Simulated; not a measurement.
# Cl6Rb2V2, PBE: a self-consistent calculation at fixed positions

Program: an electronic-structure code (development build), plane waves with its own PAW datasets. The cell is a known structure type with other elements put in, then strained and with its atoms displaced. It was generated, and needn't be a real material.

## Input

Lengths are in Å, energies in eV and positions fractional. Keys for the starting density, mixing and convergence are left out.

```yaml
crystal:
  lattice:
    - [3.603907, 6.277616, -0.024572]
    - [-3.583965, 6.266103, -0.028891]
    - [0.003599, -0.025722, 6.041312]
  atoms:
    - { symbol: Cl, position: [0.168836, 0.132735, 0.253687] }
    - { symbol: Cl, position: [0.823887, 0.34118, 0.754787] }
    - { symbol: Cl, position: [0.681636, 0.15678, 0.249805] }
    - { symbol: Cl, position: [0.848108, 0.825155, 0.762026] }
    - { symbol: Cl, position: [0.189164, 0.678344, 0.26024] }
    - { symbol: Cl, position: [0.348088, 0.828419, 0.785781] }
    - { symbol: Rb, position: [0.338855, 0.334724, 0.770397] }
    - { symbol: Rb, position: [0.655627, 0.680775, 0.253847] }
    - { symbol: V, position: [0.973853, 0.999837, 0.971894] }
    - { symbol: V, position: [0.007597, 0.013078, 0.484003] }
kpoints:
  mp_grid: { grid: [3, 3, 3], shift: [0.0, 0.0, 0.5] }
magnetization:
  spin_polarized: false
scf:
  occupations: { method: fermi_dirac }
  lower_state_search: "off"
hamiltonian:
  pseudopotentials: { kind: paw }
  xc: pbe
basis:
  ecutwfc: 420
```

## Result

- Free energy: -18848.8860 eV per cell, -1884.8886 eV per atom (its zero depends on the PAW datasets)
- Energy extrapolated to zero smearing: -18848.6178 eV per cell
- Valence electrons: 86
- k-points at the start of the run: 14
- Spin: not polarised

Electrons near each atom are the smooth valence density's integral over a sphere (radii in Å: Cl 1.28, Rb 1.40, V 1.40). The spheres may overlap, only waves up to 11 Å⁻¹ are summed, and the values aren't ionic charges.

| Atom | Electrons |
|---|---|
| Cl 1 | 6.29 |
| Cl 2 | 6.22 |
| Cl 3 | 6.25 |
| Cl 4 | 6.27 |
| Cl 5 | 6.23 |
| Cl 6 | 6.20 |
| Rb 7 | 7.43 |
| Rb 8 | 7.43 |
| V 9 | 12.01 |
| V 10 | 12.00 |

Long-wave Fourier components of the smooth valence density, as its integral over the cell times exp(-iG·r), in electrons:

| h k l | d, Å | Re | Im |
|---|---|---|---|
| 1 1 0 | 6.272 | 23.9 | -0.81 |
| 1 0 0 | 6.245 | 20.3 | 1.18 |
| 0 1 0 | 6.228 | 23.2 | 1.02 |
| 0 0 1 | 6.041 | 2.07 | 0.69 |
| 1 1 -1 | 4.370 | 2.86 | 3.74 |
| 1 0 -1 | 4.349 | -1.49 | 0.29 |
| 0 1 -1 | 4.348 | -1.98 | 2.88 |
| 1 0 1 | 4.335 | -0.75 | 2.33 |
| 1 1 1 | 4.332 | -3.27 | 1.91 |
| 0 1 1 | 4.325 | 2.58 | -0.71 |
| 2 1 0 | 3.619 | 19.3 | 1.06 |
| 1 2 0 | 3.609 | 20.2 | -1.64 |
| 1 -1 0 | 3.594 | 19.7 | 2.01 |
| 2 2 0 | 3.136 | 0.69 | 0.84 |

This state isn't known to be the ground state.
